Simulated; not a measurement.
# PbOSr3, a composed functional: a self-consistent calculation at fixed positions

Program: an electronic-structure code (development build), plane waves with its own PAW datasets. The cell is strained, with displaced atoms. It was generated, and needn't be a real material.

## Input

Lengths are in Å, energies in eV and positions fractional. Keys for the starting density, mixing and convergence are left out.

```yaml
crystal:
  lattice:
    - [5.189478, 0.087429, -0.04881]
    - [0.087429, 5.015116, 0.064761]
    - [-0.04881, 0.064761, 5.09144]
  atoms:
    - { symbol: Pb, position: [0.01011, 0.993415, 0.015223] }
    - { symbol: O, position: [0.495691, 0.510623, 0.503225] }
    - { symbol: Sr, position: [0.995496, 0.509913, 0.500124] }
    - { symbol: Sr, position: [0.482203, 0.991684, 0.502977] }
    - { symbol: Sr, position: [0.491536, 0.494128, 0.009678] }
kpoints:
  mp_grid: { grid: [2, 2, 2], shift: [0, 0, 0] }
magnetization:
  spin_polarized: false
scf:
  occupations: { method: fermi_dirac }
hamiltonian:
  pseudopotentials: { kind: paw }
  xc: { preset: r2scan0, exx: 0.229 }
basis:
  ecutwfc: 500
```

## Result

The hybrid ran on the mesh above. Its free energy and density were then corrected to a 4×4×4 mesh, by adding the change that an r2SCAN run showed between the two meshes.

- Free energy: -23157.0699 eV per cell, -4631.4140 eV per atom (its zero depends on the PAW datasets)
- Valence electrons: 50
- k-points at the start of the run: 8
- Spin: not polarised

Electrons near each atom are the smooth valence density's integral over a sphere (radii in Å: Pb 1.40, O 0.95, Sr 1.40). The spheres may overlap, only waves up to 11 Å⁻¹ are summed, and the values aren't ionic charges.

| Atom | Electrons |
|---|---|
| Pb 1 | 12.23 |
| O 2 | 5.70 |
| Sr 3 | 8.05 |
| Sr 4 | 8.08 |
| Sr 5 | 8.06 |

Long-wave Fourier components of the smooth valence density, as the integral over the cell of the density times exp(-iG·r), in electrons:

| h k l | d, Å | Re | Im |
|---|---|---|---|
| 1 0 0 | 5.186 | -1.45 | -1.88 |
| 0 0 1 | 5.090 | -1.56 | -1.26 |
| 0 1 0 | 5.012 | -1.49 | 1.40 |
| 1 0 -1 | 3.669 | 8.65 | 0.46 |
| 1 1 0 | 3.668 | 8.71 | -0.64 |
| 0 1 1 | 3.619 | 8.54 | -1.34 |
| 1 0 1 | 3.597 | 8.39 | -1.00 |
| 1 -1 0 | 3.543 | 8.39 | -1.19 |
| 0 1 -1 | 3.525 | 8.31 | -0.28 |
| 1 1 1 | 2.983 | 16.5 | 0.03 |
| 1 1 -1 | 2.968 | 16.3 | 2.01 |
| 1 -1 -1 | 2.952 | 16.3 | 0.51 |
| 1 -1 1 | 2.865 | 15.5 | -1.39 |
| 2 0 0 | 2.593 | 21.7 | 0.91 |

This state isn't known to be the ground state.
